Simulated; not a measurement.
# Cr2Na2S4, r2SCAN: a self-consistent calculation at fixed positions

Program: an electronic-structure code (development build), plane waves with its own PAW datasets. The cell matches entry 1527169 of the Crystallography Open Database, at 1.025 times its volume per atom.

## Input

Lengths are in Å, energies in eV and positions fractional. Keys for the starting density, mixing and convergence are left out.

```yaml
crystal:
  lattice:
    - [6.92746246, 0.0, 0.0]
    - [6.01141395, 3.44276734, 0.0]
    - [12.02282791, 3.19903561, 6.09727617]
  atoms:
    - { symbol: Cr, position: [0.0, 0.0, 0.0] }
    - { symbol: Cr, position: [0.0, 0.0, 0.5] }
    - { symbol: Na, position: [0.5, 0.5, 0.25] }
    - { symbol: Na, position: [0.5, 0.5, 0.75] }
    - { symbol: S, position: [0.264, 0.264, 0.132] }
    - { symbol: S, position: [0.264, 0.264, 0.632] }
    - { symbol: S, position: [0.736, 0.736, 0.368] }
    - { symbol: S, position: [0.736, 0.736, 0.868] }
kpoints:
  mp_grid: { grid: [6, 6, 3], shift: [0.0, 0.0, 0.5] }
magnetization:
  spin_polarized: true
scf:
  occupations: { method: gaussian, width: 0.0224 }
hamiltonian:
  pseudopotentials: { kind: paw }
  xc: r2scan
basis:
  ecutwfc: 500
```

## Result

- Free energy: -13375.9556 eV per cell, -1671.9945 eV per atom (its zero depends on the PAW datasets)
- Energy extrapolated to zero smearing: -13375.9556 eV per cell
- Valence electrons: 70
- k-points at the start of the run: 34
- Spin: collinear
- Total spin moment of the cell: about 6.0 μB

Electrons near each atom are the smooth valence density's integral over a sphere (radii in Å: Cr 1.40, Na 1.40, S 1.32). The spheres may overlap, only waves up to 11 Å⁻¹ are summed, and the values aren't ionic charges. The spin moments are the program's own, from other spheres that don't overlap.

| Atom | Electrons | Spin moment, μB |
|---|---|---|
| Cr 1 | 13.16 | 2.86 |
| Cr 2 | 13.16 | 2.86 |
| Na 3 | 8.31 | 0.00 |
| Na 4 | 8.31 | 0.00 |
| S 5 | 5.43 | -0.07 |
| S 6 | 5.43 | -0.07 |
| S 7 | 5.43 | -0.07 |
| S 8 | 5.43 | -0.07 |

Long-wave Fourier components of the smooth valence density, as its integral over the cell times exp(-iG·r), in electrons:

| h k l | d, Å | Re | Im |
|---|---|---|---|
| 1 1 2 | 6.615 | 14.2 | 0.00 |
| 2 2 4 | 3.308 | 22.7 | 0.00 |
| 0 1 0 | 3.049 | 4.46 | 0.00 |
| 1 0 0 | 3.049 | 4.46 | 0.00 |
| 0 0 2 | 3.049 | 4.46 | 0.00 |
| 1 0 2 | 2.946 | 21.4 | 0.00 |
| 0 1 2 | 2.946 | 21.4 | 0.00 |
| 1 1 0 | 2.946 | 21.4 | 0.00 |
| 1 2 2 | 2.620 | 37.0 | 0.00 |
| 2 1 2 | 2.620 | 37.0 | 0.00 |
| 1 1 4 | 2.620 | 37.0 | 0.00 |
| 2 1 4 | 2.436 | 1.05 | 0.00 |
| 1 2 4 | 2.436 | 1.05 | 0.00 |
| 2 2 2 | 2.436 | 1.05 | 0.00 |

This state isn't known to be the ground state.
